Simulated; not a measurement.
# Mn2Be4Se8, r2SCAN: a self-consistent calculation at fixed positions

Program: an electronic-structure code (development build), plane waves with its own PAW datasets. The cell is a known structure type with other elements put in, then strained and with its atoms displaced. It was generated, and needn't be a real material.

## Input

Lengths are in Å, energies in eV and positions fractional. Keys for the starting density, mixing and convergence are left out.

```yaml
crystal:
  lattice:
    - [0.066654, 5.412976, 5.253029]
    - [5.272566, -0.048105, 5.367787]
    - [5.15605, 5.411218, 0.068412]
  atoms:
    - { symbol: Mn, position: [0.000469, 0.006249, 0.990244] }
    - { symbol: Mn, position: [0.24752, 0.245576, 0.255453] }
    - { symbol: Be, position: [0.619916, 0.627192, 0.62209] }
    - { symbol: Be, position: [0.117974, 0.631738, 0.623839] }
    - { symbol: Be, position: [0.626757, 0.614714, 0.12765] }
    - { symbol: Be, position: [0.629537, 0.11462, 0.622414] }
    - { symbol: Se, position: [0.38308, 0.389911, 0.383886] }
    - { symbol: Se, position: [0.407598, 0.855336, 0.86406] }
    - { symbol: Se, position: [0.381277, 0.383642, 0.844607] }
    - { symbol: Se, position: [0.863458, 0.409141, 0.861486] }
    - { symbol: Se, position: [0.833576, 0.390115, 0.388455] }
    - { symbol: Se, position: [0.860816, 0.871326, 0.86649] }
    - { symbol: Se, position: [0.391831, 0.839594, 0.383933] }
    - { symbol: Se, position: [0.859282, 0.865504, 0.407683] }
kpoints:
  mp_grid: { grid: [3, 3, 3], shift: [0.5, 0.0, 0.5] }
magnetization:
  spin_polarized: false
scf:
  occupations: { method: methfessel_paxton, width: 0.2048 }
  lower_state_search: "off"
hamiltonian:
  pseudopotentials: { kind: paw }
  xc: r2scan
basis:
  ecutwfc: 500
```

## Result

- Free energy: -52006.1842 eV per cell, -3714.7274 eV per atom (its zero depends on the PAW datasets)
- Energy extrapolated to zero smearing: -52006.1821 eV per cell
- Valence electrons: 166
- k-points at the start of the run: 14
- Spin: not polarised

Electrons near each atom are the smooth valence density's integral over a sphere (radii in Å: Mn 1.40, Be 1.31, Se 1.40). The spheres may overlap, only waves up to 11 Å⁻¹ are summed, and the values aren't ionic charges.

| Atom | Electrons |
|---|---|
| Mn 1 | 14.18 |
| Mn 2 | 14.14 |
| Be 3 | 1.55 |
| Be 4 | 1.49 |
| Be 5 | 1.54 |
| Be 6 | 1.49 |
| Se 7 | 14.97 |
| Se 8 | 14.99 |
| Se 9 | 14.96 |
| Se 10 | 14.99 |
| Se 11 | 15.00 |
| Se 12 | 14.98 |
| Se 13 | 14.98 |
| Se 14 | 15.00 |

Long-wave Fourier components of the smooth valence density, as its integral over the cell times exp(-iG·r), in electrons:

| h k l | d, Å | Re | Im |
|---|---|---|---|
| 0 1 0 | 6.223 | 2.90 | -2.98 |
| 1 1 1 | 6.150 | 4.13 | 4.37 |
| 1 0 0 | 6.042 | 2.26 | -2.33 |
| 0 0 1 | 6.038 | 2.87 | -2.60 |
| 1 0 1 | 5.436 | 0.74 | 1.00 |
| 1 1 0 | 5.274 | 0.41 | -1.10 |
| 0 1 1 | 5.178 | 1.01 | 0.27 |
| 0 1 -1 | 3.801 | 24.8 | -0.94 |
| 2 1 1 | 3.769 | 24.7 | -0.11 |
| 1 -1 0 | 3.767 | 25.5 | 2.44 |
| 1 2 1 | 3.761 | 24.6 | 3.15 |
| 1 1 2 | 3.732 | 24.4 | 1.72 |
| 1 0 -1 | 3.632 | 24.6 | -2.19 |
| 1 -1 1 | 3.281 | 8.58 | -8.55 |

This state isn't known to be the ground state.
